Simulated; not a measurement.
# SmBi, a composed functional +U: a self-consistent calculation at fixed positions

Program: an electronic-structure code (development build), plane waves with its own PAW datasets. The cell is a known structure type with other elements put in, at an estimated volume. It was generated, and needn't be a real material.

## Input

Lengths are in Å, energies in eV and positions fractional. Keys for the starting density, mixing and convergence are left out.

```yaml
crystal:
  lattice:
    - [3.823984, 0.0, 0.0]
    - [0.0, 3.823984, 0.0]
    - [0.0, 0.0, 3.823984]
  atoms:
    - { symbol: Sm, position: [0.0, 0.0, 0.0] }
    - { symbol: Bi, position: [0.5, 0.5, 0.5] }
kpoints:
  mp_grid: { grid: [5, 5, 5], shift: [0.5, 0.5, 0.5] }
magnetization:
  spin_polarized: false
scf:
  occupations: { method: fermi_dirac, width: 0.03 }
hamiltonian:
  pseudopotentials: { kind: paw }
  xc: { exchange: { rpw86: 0.1, slater: 0.9 }, correlation: lyp }
  hubbard:
    projectors: all-electron-ortho-atomic
    sites: [{ species: Sm, l: f, u_eff: 4.62 }]
basis:
  ecutwfc: 420
```

## Result

- Free energy: -20019.3578 eV per cell, -10009.6789 eV per atom (its zero depends on the PAW datasets)
- Energy extrapolated to zero smearing: -20019.3527 eV per cell
- Valence electrons: 31
- k-points at the start of the run: 63 (the crystal's symmetry wasn't imposed)
- Spin: not polarised

Electrons near each atom are the smooth valence density's integral over a sphere (radii in Å: Sm 1.40, Bi 1.40). The spheres may overlap, only waves up to 11 Å⁻¹ are summed, and the values aren't ionic charges.

| Atom | Electrons |
|---|---|
| Sm 1 | 13.81 |
| Bi 2 | 13.03 |

Eigenvalues of the Hubbard occupation matrices (for one spin):

- Sm 1 4f: 0.00 0.00 0.00 0.00 0.91 0.98 0.98

Long-wave Fourier components of the smooth valence density, as its integral over the cell times exp(-iG·r), in electrons:

| h k l | d, Å | Re | Im |
|---|---|---|---|
| 0 0 1 | 3.824 | 0.71 | 0.00 |
| 0 1 0 | 3.824 | 0.71 | 0.00 |
| 1 0 0 | 3.824 | 0.71 | 0.00 |
| 0 1 1 | 2.704 | 14.8 | 0.00 |
| 0 1 -1 | 2.704 | 14.8 | 0.00 |
| 1 0 1 | 2.704 | 14.8 | 0.00 |
| 1 0 -1 | 2.704 | 14.8 | 0.00 |
| 1 1 0 | 2.704 | 14.8 | 0.00 |
| 1 -1 0 | 2.704 | 14.8 | 0.00 |
| 1 1 1 | 2.208 | 0.99 | 0.00 |
| 1 1 -1 | 2.208 | 0.97 | 0.00 |
| 1 -1 1 | 2.208 | 0.97 | 0.00 |
| 1 -1 -1 | 2.208 | 0.97 | 0.00 |
| 0 0 2 | 1.912 | 8.64 | 0.00 |

This state isn't known to be the ground state.
